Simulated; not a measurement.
# Ni2P2O7, PBE +U: a self-consistent calculation at fixed positions

Program: an electronic-structure code (development build), plane waves with its own PAW datasets. The cell is a known structure type with other elements put in, at an estimated volume. It was generated, and needn't be a real material.

## Input

Lengths are in Å, energies in eV and positions fractional. Keys for the starting density, mixing and convergence are left out.

```yaml
crystal:
  lattice:
    - [-4.543668, 0.0, 0.0]
    - [-0.726816, -4.281534, 3.254257]
    - [-0.726816, 4.281534, 3.254257]
  atoms:
    - { symbol: Ni, position: [0.5, 0.3074, 0.6926] }
    - { symbol: Ni, position: [0.5, 0.6926, 0.3074] }
    - { symbol: P, position: [0.088, 0.213, 0.213] }
    - { symbol: P, position: [0.912, 0.787, 0.787] }
    - { symbol: O, position: [0.786, 0.369, 0.369] }
    - { symbol: O, position: [0.214, 0.631, 0.631] }
    - { symbol: O, position: [0.272, 0.077, 0.373] }
    - { symbol: O, position: [0.728, 0.627, 0.923] }
    - { symbol: O, position: [0.728, 0.923, 0.627] }
    - { symbol: O, position: [0.272, 0.373, 0.077] }
    - { symbol: O, position: [0.0, 0.0, 0.0] }
kpoints:
  mp_grid: { grid: [4, 4, 4], shift: [0.0, 0.0, 0.0] }
magnetization:
  spin_polarized: false
scf:
  occupations: { method: fermi_dirac }
  lower_state_search: "off"
hamiltonian:
  pseudopotentials: { kind: paw }
  xc: pbe
  hubbard:
    projectors: all-electron-ortho-atomic
    sites: [{ species: Ni, l: d, u: 3.11, j: 0.71 }]
basis:
  ecutwfc: 420
```

## Result

- Free energy: -17158.9394 eV per cell, -1559.9036 eV per atom (its zero depends on the PAW datasets)
- Energy extrapolated to zero smearing: -17158.7660 eV per cell
- Valence electrons: 88
- k-points at the start of the run: 24
- Spin: not polarised

Electrons near each atom are the smooth valence density's integral over a sphere (radii in Å: Ni 1.38, P 1.39, O 0.95). The spheres may overlap, only waves up to 11 Å⁻¹ are summed, and the values aren't ionic charges.

| Atom | Electrons |
|---|---|
| Ni 1 | 17.11 |
| Ni 2 | 17.11 |
| P 3 | 9.72 |
| P 4 | 9.72 |
| O 5 | 5.87 |
| O 6 | 5.87 |
| O 7 | 5.85 |
| O 8 | 5.85 |
| O 9 | 5.85 |
| O 10 | 5.85 |
| O 11 | 6.10 |

Eigenvalues of the Hubbard occupation matrices (for one spin):

- Ni 1 3d: 0.56 0.71 0.99 0.99 1.00
- Ni 2 3d: 0.56 0.71 0.99 0.99 1.00

Long-wave Fourier components of the smooth valence density, as its integral over the cell times exp(-iG·r), in electrons:

| h k l | d, Å | Re | Im |
|---|---|---|---|
| 0 0 1 | 5.182 | -9.79 | 0.00 |
| 0 1 0 | 5.182 | -9.79 | 0.00 |
| 1 0 0 | 4.434 | -21.4 | 0.00 |
| 0 1 -1 | 4.282 | -7.94 | 0.00 |
| 1 0 1 | 3.701 | 7.51 | 0.00 |
| 1 1 0 | 3.701 | 7.51 | 0.00 |
| 0 1 1 | 3.254 | 10.7 | 0.00 |
| 1 0 -1 | 3.113 | 19.0 | 0.00 |
| 1 -1 0 | 3.113 | 19.0 | 0.00 |
| 1 1 -1 | 3.080 | 30.4 | 0.00 |
| 1 -1 1 | 3.080 | 30.4 | 0.00 |
| 1 1 1 | 2.948 | -37.0 | 0.00 |
| 0 1 -2 | 2.614 | 18.9 | 0.00 |
| 0 2 -1 | 2.614 | 18.9 | 0.00 |

This state isn't known to be the ground state.
